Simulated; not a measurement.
# Ru4Lu4, r2SCAN: a self-consistent calculation at fixed positions

Program: an electronic-structure code (development build), plane waves with its own PAW datasets. The cell is disordered. It was generated, and needn't be a real material.

## Input

Lengths are in Å, energies in eV and positions fractional. Keys for the starting density, mixing and convergence are left out.

```yaml
crystal:
  lattice:
    - [5.593502, -0.508018, 0.894175]
    - [0.420082, 5.330781, -0.156585]
    - [-0.239942, -0.82576, 5.351265]
  atoms:
    - { symbol: Ru, position: [0.796132, 0.700267, 0.131856] }
    - { symbol: Ru, position: [0.415992, 0.46122, 0.083983] }
    - { symbol: Ru, position: [0.163839, 0.450716, 0.497059] }
    - { symbol: Ru, position: [0.49482, 0.056355, 0.238559] }
    - { symbol: Lu, position: [0.695417, 0.3478, 0.627117] }
    - { symbol: Lu, position: [0.065445, 0.946561, 0.485159] }
    - { symbol: Lu, position: [0.483556, 0.863543, 0.736322] }
    - { symbol: Lu, position: [0.992005, 0.221089, 0.021675] }
kpoints:
  mp_grid: { grid: [3, 4, 4], shift: [0.0, 0.5, 0.0] }
magnetization:
  spin_polarized: false
scf:
  occupations: { method: fermi_dirac }
  lower_state_search: "off"
hamiltonian:
  pseudopotentials: { kind: paw }
  xc: r2scan
basis:
  ecutwfc: 500
```

## Result

- Free energy: -82535.7181 eV per cell, -10316.9648 eV per atom (its zero depends on the PAW datasets)
- Energy extrapolated to zero smearing: -82535.5674 eV per cell
- Valence electrons: 164
- k-points at the start of the run: 24
- Spin: not polarised

Electrons near each atom are the smooth valence density's integral over a sphere (radii in Å: Ru 1.40, Lu 1.40). The spheres may overlap, only waves up to 11 Å⁻¹ are summed, and the values aren't ionic charges.

| Atom | Electrons |
|---|---|
| Ru 1 | 15.15 |
| Ru 2 | 15.21 |
| Ru 3 | 15.21 |
| Ru 4 | 15.30 |
| Lu 5 | 23.18 |
| Lu 6 | 23.23 |
| Lu 7 | 23.00 |
| Lu 8 | 23.05 |

Long-wave Fourier components of the smooth valence density, as the integral over the cell of the density times exp(-iG·r), in electrons:

| h k l | d, Å | Re | Im |
|---|---|---|---|
| 1 0 0 | 5.642 | -1.67 | 4.79 |
| 0 0 1 | 5.286 | -8.89 | 1.73 |
| 0 1 0 | 5.258 | 8.63 | -14.7 |
| 0 1 -1 | 4.126 | -6.04 | -7.21 |
| 1 0 1 | 4.122 | -13.1 | -5.42 |
| 1 1 0 | 3.860 | 8.27 | -22.3 |
| 1 -1 0 | 3.833 | -1.30 | 7.05 |
| 1 0 -1 | 3.638 | 1.55 | 22.2 |
| 1 -1 1 | 3.486 | 6.98 | 3.36 |
| 0 1 1 | 3.426 | -10.4 | -6.90 |
| 1 1 -1 | 3.194 | -40.4 | -25.3 |
| 1 1 1 | 3.046 | 3.55 | 1.68 |
| 1 -1 -1 | 2.824 | 18.1 | 47.3 |
| 2 0 0 | 2.821 | 32.8 | -12.1 |

This state isn't known to be the ground state.
